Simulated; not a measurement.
# Sn4Fe2, r2SCAN +U: a self-consistent calculation at fixed positions

Program: an electronic-structure code (development build), plane waves with its own PAW datasets. The cell matches entry 8102963 of the Crystallography Open Database, at 0.986 times its volume per atom.

## Input

Lengths are in Å, energies in eV and positions fractional. Keys for the starting density, mixing and convergence are left out.

```yaml
crystal:
  lattice:
    - [-3.25075877, 3.25075877, 2.64718148]
    - [3.25075877, -3.25075877, 2.64718148]
    - [3.25075877, 3.25075877, -2.64718148]
  atoms:
    - { symbol: Sn, position: [0.66112, 0.16112, 0.82224] }
    - { symbol: Sn, position: [0.16112, 0.33888, 0.5] }
    - { symbol: Sn, position: [0.33888, 0.83888, 0.17776] }
    - { symbol: Sn, position: [0.83888, 0.66112, 0.5] }
    - { symbol: Fe, position: [0.25, 0.25, 0.0] }
    - { symbol: Fe, position: [0.75, 0.75, 0.0] }
kpoints:
  mp_grid: { grid: [5, 5, 4], shift: [0.0, 0.0, 0.0] }
magnetization:
  spin_polarized: true
scf:
  occupations: { method: fermi_dirac }
hamiltonian:
  pseudopotentials: { kind: paw }
  xc: r2scan
  hubbard:
    projectors: all-electron-ortho-atomic
    sites: [{ species: Fe, l: d, u_eff: 1.59 }]
basis:
  ecutwfc: 500
```

## Result

- Free energy: -33123.4265 eV per cell, -5520.5711 eV per atom (its zero depends on the PAW datasets)
- Energy extrapolated to zero smearing: -33123.3836 eV per cell
- Valence electrons: 88
- k-points at the start of the run: 33
- Spin: collinear
- Total spin moment of the cell: about 4.4 μB

Electrons near each atom are the smooth valence density's integral over a sphere (radii in Å: Sn 1.40, Fe 1.40). The spheres may overlap, only waves up to 11 Å⁻¹ are summed, and the values aren't ionic charges. The spin moments are the program's own, from other spheres that don't overlap.

| Atom | Electrons | Spin moment, μB |
|---|---|---|
| Sn 1 | 12.34 | -0.09 |
| Sn 2 | 12.34 | -0.09 |
| Sn 3 | 12.34 | -0.09 |
| Sn 4 | 12.34 | -0.09 |
| Fe 5 | 15.66 | 2.62 |
| Fe 6 | 15.66 | 2.62 |

Long-wave Fourier components of the smooth valence density, as its integral over the cell times exp(-iG·r), in electrons:

| h k l | d, Å | Re | Im |
|---|---|---|---|
| 0 0 1 | 4.597 | 15.3 | 0.00 |
| 1 -1 0 | 4.597 | 15.3 | 0.00 |
| 1 -1 1 | 3.251 | 8.69 | 0.00 |
| 1 -1 -1 | 3.251 | 8.69 | 0.00 |
| 1 1 -1 | 2.647 | 7.90 | 0.00 |
| 0 1 1 | 2.549 | 21.3 | 0.00 |
| 0 1 -2 | 2.549 | -21.3 | 0.00 |
| 1 0 1 | 2.549 | -21.3 | 0.00 |
| 1 0 -2 | 2.549 | 21.3 | 0.00 |
| 1 -2 0 | 2.549 | -21.3 | 0.00 |
| 1 -2 1 | 2.549 | 21.3 | 0.00 |
| 2 -1 0 | 2.549 | 21.3 | 0.00 |
| 2 -1 -1 | 2.549 | -21.3 | 0.00 |
| 0 0 2 | 2.299 | 23.8 | 0.00 |

This state isn't known to be the ground state.
